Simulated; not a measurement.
# Sb2Mn2Eu, PBE: a self-consistent calculation at fixed positions

Program: an electronic-structure code (development build), plane waves with its own PAW datasets. The cell is strained, with displaced atoms. It was generated, and needn't be a real material.

## Input

Lengths are in Å, energies in eV and positions fractional. Keys for the starting density, mixing and convergence are left out.

```yaml
crystal:
  lattice:
    - [4.414865, 0.074028, -0.042452]
    - [-2.143322, 3.743596, 0.102181]
    - [-0.071155, 0.156685, 7.426504]
  atoms:
    - { symbol: Sb, position: [0.345093, 0.653833, 0.250612] }
    - { symbol: Sb, position: [0.732384, 0.386334, 0.739911] }
    - { symbol: Mn, position: [0.275163, 0.640673, 0.594451] }
    - { symbol: Mn, position: [0.59805, 0.308205, 0.367509] }
    - { symbol: Eu, position: [0.993538, 0.013199, 0.002478] }
kpoints:
  mp_grid: { grid: [5, 5, 3], shift: [0.5, 0.0, 0.0] }
magnetization:
  spin_polarized: true
scf:
  occupations: { method: methfessel_paxton, width: 0.0584 }
hamiltonian:
  pseudopotentials: { kind: paw }
  xc: pbe
basis:
  ecutwfc: 420
```

## Result

- Free energy: -29533.4809 eV per cell, -5906.6962 eV per atom (its zero depends on the PAW datasets)
- Energy extrapolated to zero smearing: -29533.4807 eV per cell
- Valence electrons: 77
- k-points at the start of the run: 38
- Spin: collinear
- Total spin moment of the cell: about 6.9 μB

Electrons near each atom are the smooth valence density's integral over a sphere (radii in Å: Sb 1.40, Mn 1.40, Eu 1.40). The spheres may overlap, only waves up to 11 Å⁻¹ are summed, and the values aren't ionic charges. The spin moments are the program's own, from other spheres that don't overlap.

| Atom | Electrons | Spin moment, μB |
|---|---|---|
| Sb 1 | 13.47 | -0.01 |
| Sb 2 | 13.37 | -0.02 |
| Mn 3 | 14.27 | 3.49 |
| Mn 4 | 14.26 | -3.49 |
| Eu 5 | 14.84 | 6.71 |

Long-wave Fourier components of the smooth valence density, as its integral over the cell times exp(-iG·r), in electrons:

| h k l | d, Å | Re | Im |
|---|---|---|---|
| 0 0 1 | 7.420 | -6.75 | -2.79 |
| 1 0 0 | 3.868 | -6.95 | -2.55 |
| 0 1 0 | 3.776 | -14.1 | -1.06 |
| 1 -1 0 | 3.754 | -8.94 | -0.01 |
| 0 0 2 | 3.710 | -6.11 | -0.81 |
| 1 0 1 | 3.436 | 11.3 | 14.8 |
| 0 1 1 | 3.426 | 21.8 | -3.68 |
| 1 0 -1 | 3.424 | 25.5 | -5.46 |
| 1 -1 -1 | 3.403 | 14.3 | 6.46 |
| 0 1 -1 | 3.309 | 17.4 | 2.29 |
| 1 -1 1 | 3.299 | 23.0 | -2.14 |
| 0 1 2 | 2.705 | 32.7 | 4.26 |
| 1 -1 -2 | 2.691 | -1.11 | -0.13 |
| 1 0 2 | 2.683 | 1.08 | -11.7 |

This state isn't known to be the ground state.
